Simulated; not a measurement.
# Lu2Rh4Pb2Al4O8, PBE: a self-consistent calculation at fixed positions

Program: an electronic-structure code (development build), plane waves with its own PAW datasets. The cell is a stack of two films. It was generated, and needn't be a real material.

## Input

Lengths are in Å, energies in eV and positions fractional. Keys for the starting density, mixing and convergence are left out.

```yaml
crystal:
  lattice:
    - [5.137598, -0.022532, -0.026809]
    - [2.548161, 4.535983, 0.030296]
    - [-0.067493, 0.123889, 12.731046]
  atoms:
    - { symbol: Lu, position: [0.414576, 0.209292, 0.052545] }
    - { symbol: Lu, position: [0.770013, 0.520677, 0.148633] }
    - { symbol: Rh, position: [0.249587, 0.022686, 0.270939] }
    - { symbol: Rh, position: [0.751472, 0.047044, 0.271708] }
    - { symbol: Rh, position: [0.082092, 0.862997, 0.103088] }
    - { symbol: Rh, position: [0.274454, 0.532774, 0.262119] }
    - { symbol: Pb, position: [0.084373, 0.347912, 0.723558] }
    - { symbol: Pb, position: [0.026705, 0.477248, 0.3988] }
    - { symbol: Al, position: [0.702325, 0.072045, 0.850241] }
    - { symbol: Al, position: [0.325358, 0.787804, 0.9208] }
    - { symbol: Al, position: [0.354398, 0.770671, 0.526946] }
    - { symbol: Al, position: [0.692403, 0.094359, 0.593456] }
    - { symbol: O, position: [0.079469, 0.04484, 0.839282] }
    - { symbol: O, position: [0.048012, 0.066538, 0.596463] }
    - { symbol: O, position: [0.433205, 0.418347, 0.880711] }
    - { symbol: O, position: [0.398189, 0.44565, 0.561246] }
    - { symbol: O, position: [0.713663, 0.796881, 0.927984] }
    - { symbol: O, position: [0.683092, 0.796617, 0.519172] }
    - { symbol: O, position: [0.203737, 0.800516, 0.397598] }
    - { symbol: O, position: [0.603309, 0.050302, 0.720249] }
kpoints:
  mp_grid: { grid: [4, 4, 2], shift: [0.0, 0.0, 0.0] }
magnetization:
  spin_polarized: false
scf:
  occupations: { method: fermi_dirac }
  lower_state_search: "off"
hamiltonian:
  pseudopotentials: { kind: paw }
  xc: pbe
basis:
  ecutwfc: 420
```

## Result

- Free energy: -85588.6006 eV per cell, -4279.4300 eV per atom (its zero depends on the PAW datasets)
- Energy extrapolated to zero smearing: -85588.4745 eV per cell
- Valence electrons: 206
- k-points at the start of the run: 20
- Spin: not polarised

Electrons near each atom are the smooth valence density's integral over a sphere (radii in Å: Lu 1.40, Rh 1.40, Pb 1.40, Al 1.40, O 0.95). The spheres may overlap, only waves up to 11 Å⁻¹ are summed, and the values aren't ionic charges.

| Atom | Electrons |
|---|---|
| Lu 1 | 22.89 |
| Lu 2 | 22.92 |
| Rh 3 | 16.57 |
| Rh 4 | 16.36 |
| Rh 5 | 16.39 |
| Rh 6 | 16.86 |
| Pb 7 | 12.00 |
| Pb 8 | 12.31 |
| Al 9 | 4.61 |
| Al 10 | 3.64 |
| Al 11 | 4.59 |
| Al 12 | 4.34 |
| O 13 | 5.87 |
| O 14 | 5.82 |
| O 15 | 5.83 |
| O 16 | 5.87 |
| O 17 | 5.73 |
| O 18 | 5.79 |
| O 19 | 5.77 |
| O 20 | 5.86 |

Long-wave Fourier components of the smooth valence density, as its integral over the cell times exp(-iG·r), in electrons:

| h k l | d, Å | Re | Im |
|---|---|---|---|
| 0 0 1 | 12.729 | 21.8 | -55.8 |
| 0 0 2 | 6.364 | -24.2 | -23.3 |
| 0 1 0 | 4.546 | 3.92 | -13.0 |
| 1 0 0 | 4.490 | 5.93 | -18.2 |
| 1 1 0 | 4.456 | -11.3 | 13.8 |
| 0 1 1 | 4.308 | 16.5 | -3.95 |
| 1 0 -1 | 4.259 | -10.2 | 7.84 |
| 0 1 -1 | 4.256 | -8.64 | -14.1 |
| 0 0 3 | 4.243 | -2.04 | -0.73 |
| 1 0 1 | 4.210 | -19.4 | 0.42 |
| 1 1 1 | 4.206 | 0.03 | -2.99 |
| 1 1 -1 | 4.205 | -5.41 | 12.9 |
| 0 1 2 | 3.734 | -10.6 | 11.6 |
| 1 0 -2 | 3.701 | -28.3 | -1.73 |

This state isn't known to be the ground state.
